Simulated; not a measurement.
# PdSm, PBE: a self-consistent calculation at fixed positions

Program: an electronic-structure code (development build), plane waves with its own PAW datasets. The cell is a known structure type with other elements put in, at an estimated volume. It was generated, and needn't be a real material.

## Input

Lengths are in Å, energies in eV and positions fractional. Keys for the starting density, mixing and convergence are left out.

```yaml
crystal:
  lattice:
    - [3.470678, 0.0, 0.0]
    - [0.0, 3.470678, 0.0]
    - [0.0, 0.0, 3.470678]
  atoms:
    - { symbol: Pd, position: [0.0, 0.0, 0.0] }
    - { symbol: Sm, position: [0.5, 0.5, 0.5] }
kpoints:
  mp_grid: { grid: [5, 5, 5], shift: [0.0, 0.0, 0.0] }
magnetization:
  spin_polarized: false
scf:
  occupations: { method: gaussian, width: 0.0144 }
  lower_state_search: "off"
hamiltonian:
  pseudopotentials: { kind: paw }
  xc: pbe
basis:
  ecutwfc: 420
```

## Result

- Free energy: -15213.9502 eV per cell, -7606.9751 eV per atom (its zero depends on the PAW datasets)
- Energy extrapolated to zero smearing: -15213.9495 eV per cell
- Valence electrons: 34
- k-points at the start of the run: 10
- Spin: not polarised

Electrons near each atom are the smooth valence density's integral over a sphere (radii in Å: Pd 1.40, Sm 1.40). The spheres may overlap, only waves up to 11 Å⁻¹ are summed, and the values aren't ionic charges.

| Atom | Electrons |
|---|---|
| Pd 1 | 17.34 |
| Sm 2 | 13.84 |

Long-wave Fourier components of the smooth valence density, as the integral over the cell of the density times exp(-iG·r), in electrons:

| h k l | d, Å | Re | Im |
|---|---|---|---|
| 0 0 1 | 3.471 | 3.08 | 0.00 |
| 0 1 0 | 3.471 | 3.08 | 0.00 |
| 1 0 0 | 3.471 | 3.08 | 0.00 |
| 0 1 1 | 2.454 | 16.5 | 0.00 |
| 0 1 -1 | 2.454 | 16.5 | 0.00 |
| 1 0 1 | 2.454 | 16.5 | 0.00 |
| 1 0 -1 | 2.454 | 16.5 | 0.00 |
| 1 1 0 | 2.454 | 16.5 | 0.00 |
| 1 -1 0 | 2.454 | 16.5 | 0.00 |
| 1 1 1 | 2.004 | 2.20 | 0.00 |
| 1 1 -1 | 2.004 | 2.20 | 0.00 |
| 1 -1 1 | 2.004 | 2.20 | 0.00 |
| 1 -1 -1 | 2.004 | 2.20 | 0.00 |
| 0 0 2 | 1.735 | 9.56 | 0.00 |

This state isn't known to be the ground state. Spin polarisation was switched off, and a magnetic state may lie much lower.
